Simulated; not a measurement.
# TiP, PBE +U: a self-consistent calculation at fixed positions

Program: an electronic-structure code (development build), plane waves with its own PAW datasets. The cell is a known structure type with other elements put in, at an estimated volume. It was generated, and needn't be a real material.

## Input

Lengths are in Å, energies in eV and positions fractional. Keys for the starting density, mixing and convergence are left out.

```yaml
crystal:
  lattice:
    - [0.0, 2.5090782, 2.5090782]
    - [2.5090782, 0.0, 2.5090782]
    - [2.5090782, 2.5090782, 0.0]
  atoms:
    - { symbol: Ti, position: [0.0, 0.0, 0.0], spin: 1.0 }
    - { symbol: P, position: [0.5, 0.5, 0.5] }
kpoints:
  mp_grid: { grid: [6, 6, 6], shift: [0.0, 0.0, 0.0] }
magnetization:
  spin_polarized: true
scf:
  occupations: { method: fermi_dirac }
hamiltonian:
  pseudopotentials: { kind: paw }
  xc: pbe
  hubbard:
    projectors: all-electron-ortho-atomic
    sites: [{ species: Ti, l: d, u_eff: 3.88 }]
basis:
  ecutwfc: 420
```

## Result

- Free energy: -3253.8628 eV per cell, -1626.9314 eV per atom (its zero depends on the PAW datasets)
- Energy extrapolated to zero smearing: -3253.8574 eV per cell
- Valence electrons: 17
- k-points at the start of the run: 112 (the crystal's symmetry wasn't imposed)
- Spin: collinear
- Total spin moment of the cell: about 0.9 μB

Electrons near each atom are the smooth valence density's integral over a sphere (radii in Å: Ti 1.40, P 1.39). The spheres may overlap, only waves up to 11 Å⁻¹ are summed, and the values aren't ionic charges. The spin moments are the program's own, from other spheres that don't overlap.

| Atom | Electrons | Spin moment, μB |
|---|---|---|
| Ti 1 | 10.99 | 0.79 |
| P 2 | 4.93 | -0.04 |

Eigenvalues of the Hubbard occupation matrices (spin up; spin down):

- Ti 1 3d: 0.13 0.13 0.35 0.35 0.91; 0.08 0.11 0.11 0.29 0.29

Long-wave Fourier components of the smooth valence density, as the integral over the cell of the density times exp(-iG·r), in electrons:

| h k l | d, Å | Re | Im |
|---|---|---|---|
| 0 0 1 | 2.897 | 5.36 | 0.00 |
| 0 1 0 | 2.897 | 5.26 | 0.00 |
| 1 0 0 | 2.897 | 5.36 | 0.00 |
| 1 1 1 | 2.897 | 5.36 | 0.00 |
| 0 1 1 | 2.509 | 7.33 | 0.00 |
| 1 0 1 | 2.509 | 7.33 | 0.00 |
| 1 1 0 | 2.509 | 7.33 | 0.00 |
| 0 1 -1 | 1.774 | 3.99 | 0.00 |
| 1 0 -1 | 1.774 | 4.22 | 0.00 |
| 1 1 2 | 1.774 | 4.22 | 0.00 |
| 1 -1 0 | 1.774 | 3.99 | 0.00 |
| 1 2 1 | 1.774 | 3.99 | 0.00 |
| 2 1 1 | 1.774 | 4.22 | 0.00 |
| 0 1 2 | 1.513 | 3.42 | 0.00 |

This state isn't known to be the ground state.
